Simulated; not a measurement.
# Cd4Ga6Cl2, PBE with spin-orbit coupling: a self-consistent calculation at fixed positions

Program: an electronic-structure code (development build), plane waves with its own PAW datasets. The cell is a known structure type with other elements put in, at an estimated volume. It was generated, and needn't be a real material.

## Input

Lengths are in Å, energies in eV and positions fractional. Keys for the starting density, mixing and convergence are left out.

```yaml
crystal:
  lattice:
    - [3.949804, 4.452884, 0.0]
    - [3.949804, -4.452884, 0.0]
    - [1.403154, 0.0, -7.355586]
  atoms:
    - { symbol: Cd, position: [0.149, 0.851, 0.0] }
    - { symbol: Cd, position: [0.851, 0.149, 0.5] }
    - { symbol: Cd, position: [0.638, 0.35, 0.92] }
    - { symbol: Cd, position: [0.35, 0.638, 0.42] }
    - { symbol: Ga, position: [0.162, 0.07, 0.682] }
    - { symbol: Ga, position: [0.07, 0.162, 0.182] }
    - { symbol: Ga, position: [0.038, 0.446, 0.962] }
    - { symbol: Ga, position: [0.446, 0.038, 0.462] }
    - { symbol: Ga, position: [0.411, 0.321, 0.24] }
    - { symbol: Ga, position: [0.321, 0.411, 0.74] }
    - { symbol: Cl, position: [0.598, 0.908, 0.004] }
    - { symbol: Cl, position: [0.908, 0.598, 0.504] }
kpoints:
  mp_grid: { grid: [3, 3, 3], shift: [0.0, 0.0, 0.0] }
magnetization:
  noncollinear: true
  spin_orbit: true
scf:
  occupations: { method: cold, width: 0.0124 }
hamiltonian:
  pseudopotentials: { kind: paw_fr }
  xc: pbe
basis:
  ecutwfc: 420
```

## Result

- Free energy: -57882.1490 eV per cell, -4823.5124 eV per atom (its zero depends on the PAW datasets)
- Energy extrapolated to zero smearing: -57882.1489 eV per cell
- Valence electrons: 172
- k-points at the start of the run: 10
- Spin: spinor wavefunctions, with every site's spin moment under 0.01 μB

Electrons near each atom are the smooth valence density's integral over a sphere (radii in Å: Cd 1.40, Ga 1.40, Cl 1.28). The spheres may overlap, only waves up to 11 Å⁻¹ are summed, and the values aren't ionic charges.

| Atom | Electrons |
|---|---|
| Cd 1 | 18.92 |
| Cd 2 | 18.92 |
| Cd 3 | 18.93 |
| Cd 4 | 18.93 |
| Ga 5 | 12.36 |
| Ga 6 | 12.36 |
| Ga 7 | 12.39 |
| Ga 8 | 12.39 |
| Ga 9 | 12.35 |
| Ga 10 | 12.35 |
| Cl 11 | 6.21 |
| Cl 12 | 6.21 |

Long-wave Fourier components of the smooth valence density, as its integral over the cell times exp(-iG·r), in electrons:

| h k l | d, Å | Re | Im |
|---|---|---|---|
| 0 1 0 | 5.850 | 1.33 | -32.1 |
| 1 0 0 | 5.850 | 1.33 | -32.1 |
| 0 1 1 | 4.931 | -7.58 | -5.03 |
| 1 0 1 | 4.931 | 7.58 | 5.03 |
| 1 -1 0 | 4.453 | -2.98 | 0.00 |
| 0 1 -1 | 4.293 | -16.4 | 5.81 |
| 1 0 -1 | 4.293 | 16.4 | -5.81 |
| 1 1 0 | 3.880 | 32.0 | 0.61 |
| 1 -1 1 | 3.809 | 11.2 | -32.2 |
| 1 -1 -1 | 3.809 | -11.2 | -32.2 |
| 0 0 2 | 3.678 | 40.1 | 16.7 |
| 0 1 2 | 3.333 | 3.33 | -2.69 |
| 1 0 2 | 3.333 | 3.33 | -2.69 |
| 1 1 2 | 2.961 | 6.77 | 7.07 |

This state isn't known to be the ground state.
